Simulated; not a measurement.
# NaRhRb2F6, PBE: a self-consistent calculation at fixed positions

Program: an electronic-structure code (development build), plane waves with its own PAW datasets. The cell is strained, with displaced atoms. It was generated, and needn't be a real material.

## Input

Lengths are in Å, energies in eV and positions fractional. Keys for the starting density, mixing and convergence are left out.

```yaml
crystal:
  lattice:
    - [0.004858, 4.284295, 4.294617]
    - [4.285939, 0.005626, 4.293848]
    - [4.283484, 4.281072, 0.00808]
  atoms:
    - { symbol: Na, position: [0.536478, 0.493113, 0.489898] }
    - { symbol: Rh, position: [0.967519, 0.992566, 0.041762] }
    - { symbol: Rb, position: [0.266813, 0.231033, 0.241377] }
    - { symbol: Rb, position: [0.783489, 0.7338, 0.752027] }
    - { symbol: F, position: [0.805252, 0.212568, 0.215707] }
    - { symbol: F, position: [0.242243, 0.754293, 0.276274] }
    - { symbol: F, position: [0.217666, 0.753933, 0.760935] }
    - { symbol: F, position: [0.741951, 0.271689, 0.763378] }
    - { symbol: F, position: [0.199235, 0.239646, 0.810071] }
    - { symbol: F, position: [0.750189, 0.779085, 0.253241] }
kpoints:
  mp_grid: { grid: [4, 4, 4], shift: [0.0, 0.0, 0.0] }
magnetization:
  spin_polarized: false
scf:
  occupations: { method: tetrahedron }
  lower_state_search: "off"
hamiltonian:
  pseudopotentials: { kind: paw }
  xc: pbe
basis:
  ecutwfc: 420
```

## Result

- Free energy: -19279.2019 eV per cell, -1927.9202 eV per atom (its zero depends on the PAW datasets)
- Valence electrons: 86
- k-points at the start of the run: 36
- Spin: not polarised

Electrons near each atom are the smooth valence density's integral over a sphere (radii in Å: Na 1.40, Rh 1.40, Rb 1.40, F 0.96). The spheres may overlap, only waves up to 11 Å⁻¹ are summed, and the values aren't ionic charges.

| Atom | Electrons |
|---|---|
| Na 1 | 8.55 |
| Rh 2 | 16.99 |
| Rb 3 | 7.47 |
| Rb 4 | 7.48 |
| F 5 | 6.89 |
| F 6 | 6.66 |
| F 7 | 6.67 |
| F 8 | 6.67 |
| F 9 | 6.68 |
| F 10 | 6.78 |

Long-wave Fourier components of the smooth valence density, as its integral over the cell times exp(-iG·r), in electrons:

| h k l | d, Å | Re | Im |
|---|---|---|---|
| 1 1 1 | 4.954 | 6.42 | 0.72 |
| 1 0 0 | 4.947 | 12.2 | 4.33 |
| 0 1 0 | 4.945 | 8.76 | 0.55 |
| 0 0 1 | 4.942 | 9.64 | -4.13 |
| 1 1 0 | 4.290 | 21.2 | 1.22 |
| 0 1 1 | 4.282 | 21.0 | -11.5 |
| 1 0 1 | 4.280 | 21.2 | 0.08 |
| 1 2 1 | 3.033 | 15.0 | -2.67 |
| 2 1 1 | 3.033 | 13.9 | -0.89 |
| 1 0 -1 | 3.028 | 15.2 | 1.02 |
| 1 1 2 | 3.028 | 14.4 | -5.46 |
| 0 1 -1 | 3.027 | 14.8 | 2.26 |
| 1 -1 0 | 3.026 | 14.9 | 0.35 |
| 2 2 1 | 2.589 | -0.56 | 3.70 |

This state isn't known to be the ground state.
